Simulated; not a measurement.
# Au3Gd3In3, r2SCAN: a self-consistent calculation at fixed positions

Program: an electronic-structure code (development build), plane waves with its own PAW datasets. The cell matches entry 1510158 of the Crystallography Open Database, at 0.998 times its volume per atom.

## Input

Lengths are in Å, energies in eV and positions fractional. Keys for the starting density, mixing and convergence are left out.

```yaml
crystal:
  lattice:
    - [7.69422884, 0.0, 0.0]
    - [-3.84711442, 6.66340203, 0.0]
    - [0.0, 0.0, 3.97701699]
  atoms:
    - { symbol: Au, position: [0.0, 0.0, 0.5] }
    - { symbol: Au, position: [0.3333, 0.6667, 0.0] }
    - { symbol: Au, position: [0.6667, 0.3333, 0.0] }
    - { symbol: Gd, position: [0.595, 0.0, 0.5] }
    - { symbol: Gd, position: [0.405, 0.405, 0.5] }
    - { symbol: Gd, position: [0.0, 0.595, 0.5] }
    - { symbol: In, position: [0.255, 0.0, 0.0] }
    - { symbol: In, position: [0.745, 0.745, 0.0] }
    - { symbol: In, position: [0.0, 0.255, 0.0] }
kpoints:
  mp_grid: { grid: [3, 3, 5], shift: [0.0, 0.0, 0.0] }
magnetization:
  spin_polarized: false
scf:
  occupations: { method: gaussian, width: 0.2352 }
  lower_state_search: standard
hamiltonian:
  pseudopotentials: { kind: paw }
  xc: r2scan
basis:
  ecutwfc: 500
```

## Result

- Free energy: -84348.2446 eV per cell, -9372.0272 eV per atom (its zero depends on the PAW datasets)
- Energy extrapolated to zero smearing: -84348.0504 eV per cell
- Valence electrons: 150
- k-points at the start of the run: 23 (the crystal's symmetry wasn't imposed)
- Spin: not polarised

Electrons near each atom are the smooth valence density's integral over a sphere (radii in Å: Au 1.40, Gd 1.40, In 1.40). The spheres may overlap, only waves up to 11 Å⁻¹ are summed, and the values aren't ionic charges.

| Atom | Electrons |
|---|---|
| Au 1 | 18.06 |
| Au 2 | 17.99 |
| Au 3 | 17.99 |
| Gd 4 | 15.86 |
| Gd 5 | 15.86 |
| Gd 6 | 15.86 |
| In 7 | 11.58 |
| In 8 | 11.58 |
| In 9 | 11.58 |

Long-wave Fourier components of the smooth valence density, as its integral over the cell times exp(-iG·r), in electrons:

| h k l | d, Å | Re | Im |
|---|---|---|---|
| 0 1 0 | 6.663 | 0.41 | 0.00 |
| 1 0 0 | 6.663 | 0.41 | 0.00 |
| 1 -1 0 | 6.663 | 0.39 | 0.00 |
| 0 0 1 | 3.977 | 3.83 | 0.00 |
| 1 1 0 | 3.847 | 16.3 | 7.05 |
| 1 -2 0 | 3.847 | 16.3 | 7.05 |
| 2 -1 0 | 3.847 | 16.3 | -7.05 |
| 0 1 1 | 3.415 | -10.6 | 0.00 |
| 0 1 -1 | 3.415 | -10.6 | 0.00 |
| 1 0 1 | 3.415 | -10.6 | 0.00 |
| 1 0 -1 | 3.415 | -10.6 | 0.00 |
| 1 -1 1 | 3.415 | -10.6 | 0.00 |
| 1 -1 -1 | 3.415 | -10.6 | 0.00 |
| 0 2 0 | 3.332 | 11.6 | 0.00 |

This state isn't known to be the ground state.
